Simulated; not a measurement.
# PdF2Pr, r2SCAN: a self-consistent calculation at fixed positions

Program: an electronic-structure code (development build), plane waves with its own PAW datasets. The cell is a known structure type with other elements put in, at an estimated volume. It was generated, and needn't be a real material.

## Input

Lengths are in Å, energies in eV and positions fractional. Keys for the starting density, mixing and convergence are left out.

```yaml
crystal:
  lattice:
    - [1.68042211, 2.91057483, 0.0]
    - [-1.68042211, 2.91057483, 0.0]
    - [0.0, -1.9403799, 5.73990724]
  atoms:
    - { symbol: Pd, position: [0.0, 0.0, 0.0], spin: 1.0 }
    - { symbol: F, position: [0.23, 0.23, 0.69] }
    - { symbol: F, position: [0.77, 0.77, 0.31] }
    - { symbol: Pr, position: [0.5, 0.5, 0.5], spin: 2.0 }
kpoints:
  mp_grid: { grid: [6, 6, 3], shift: [0.0, 0.0, 0.0] }
magnetization:
  spin_polarized: true
scf:
  occupations: { method: fermi_dirac, width: 0.0187 }
hamiltonian:
  pseudopotentials: { kind: paw }
  xc: r2scan
basis:
  ecutwfc: 500
```

## Result

- Free energy: -15555.5967 eV per cell, -3888.8992 eV per atom (its zero depends on the PAW datasets)
- Energy extrapolated to zero smearing: -15555.5951 eV per cell
- Valence electrons: 45
- k-points at the start of the run: 56 (the crystal's symmetry wasn't imposed)
- Spin: collinear
- Total spin moment of the cell: about 2.6 μB

Electrons near each atom are the smooth valence density's integral over a sphere (radii in Å: Pd 1.40, F 0.96, Pr 1.40). The spheres may overlap, only waves up to 11 Å⁻¹ are summed, and the values aren't ionic charges. The spin moments are the program's own, from other spheres that don't overlap.

| Atom | Electrons | Spin moment, μB |
|---|---|---|
| Pd 1 | 17.15 | 0.01 |
| F 2 | 6.85 | 0.01 |
| F 3 | 6.85 | 0.01 |
| Pr 4 | 10.87 | 2.13 |

Long-wave Fourier components of the smooth valence density, as its integral over the cell times exp(-iG·r), in electrons:

| h k l | d, Å | Re | Im |
|---|---|---|---|
| 0 0 1 | 5.740 | 1.21 | 0.00 |
| 0 0 2 | 2.870 | 9.04 | 0.00 |
| 0 1 0 | 2.870 | 7.31 | 0.00 |
| 1 0 0 | 2.870 | 7.31 | 0.00 |
| 1 1 -1 | 2.870 | 7.31 | 0.00 |
| 0 1 -1 | 2.757 | 5.96 | 0.00 |
| 1 0 -1 | 2.757 | 5.96 | 0.00 |
| 1 1 0 | 2.757 | 5.96 | 0.00 |
| 0 1 1 | 2.411 | 22.0 | 0.00 |
| 1 0 1 | 2.411 | 22.0 | 0.00 |
| 1 1 -2 | 2.411 | 22.0 | 0.00 |
| 1 1 1 | 2.223 | 10.6 | 0.00 |
| 0 1 -2 | 2.223 | 10.6 | 0.00 |
| 1 0 -2 | 2.223 | 10.6 | 0.00 |

This state isn't known to be the ground state. An open f shell has many self-consistent states, and a run often ends in a higher one.
